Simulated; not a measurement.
# Ba2, PBE: a self-consistent calculation at fixed positions

Program: an electronic-structure code (development build), plane waves with its own PAW datasets. The system is an isolated atom, molecule or cluster in a periodic box.

## Input

Lengths are in Å, energies in eV and positions fractional. Keys for the starting density, mixing and convergence are left out.

```yaml
crystal:
  lattice:
    - [9.355381, 0.0, 0.0]
    - [0.0, 10.301438, 0.0]
    - [0.0, 0.0, 8.822878]
  atoms:
    - { symbol: Ba, position: [0.0381, 0.022963, 0.576724] }
    - { symbol: Ba, position: [0.072949, 0.718729, 0.259708] }
kpoints:
  mp_grid: { grid: [1, 1, 1], shift: [0.0, 0.0, 0.0] }
magnetization:
  spin_polarized: false
scf:
  occupations: { method: fermi_dirac }
  lower_state_search: "off"
hamiltonian:
  pseudopotentials: { kind: paw }
  xc: pbe
basis:
  ecutwfc: 420
```

## Result

- Free energy: -11895.7776 eV per cell, -5947.8888 eV per atom (its zero depends on the PAW datasets)
- Energy extrapolated to zero smearing: -11895.5779 eV per cell
- Valence electrons: 20
- k-points at the start of the run: 1
- Spin: not polarised

Electrons near each atom are the smooth valence density's integral over a sphere (radii in Å: Ba 1.40). The spheres may overlap, only waves up to 11 Å⁻¹ are summed, and the values aren't ionic charges.

| Atom | Electrons |
|---|---|
| Ba 1 | 7.30 |
| Ba 2 | 7.30 |

Long-wave Fourier components of the smooth valence density, as its integral over the cell times exp(-iG·r), in electrons:

| h k l | d, Å | Re | Im |
|---|---|---|---|
| 0 1 0 | 10.301 | 7.08 | 7.46 |
| 1 0 0 | 9.355 | 16.0 | -5.84 |
| 0 0 1 | 8.823 | -8.00 | -4.52 |
| 1 1 0 | 6.926 | 9.23 | 4.60 |
| 1 -1 0 | 6.926 | 3.03 | -6.96 |
| 0 1 1 | 6.701 | 1.23 | 4.92 |
| 0 1 -1 | 6.701 | -14.3 | -4.40 |
| 1 0 1 | 6.419 | -9.23 | -1.54 |
| 1 0 -1 | 6.419 | -4.36 | 5.09 |
| 1 1 1 | 5.448 | 1.83 | 2.71 |
| 1 1 -1 | 5.448 | -13.2 | 0.68 |
| 1 -1 1 | 5.448 | -10.6 | 8.04 |
| 1 -1 -1 | 5.448 | -0.60 | -5.82 |
| 0 2 0 | 5.151 | 0.23 | -4.32 |

This state isn't known to be the ground state.
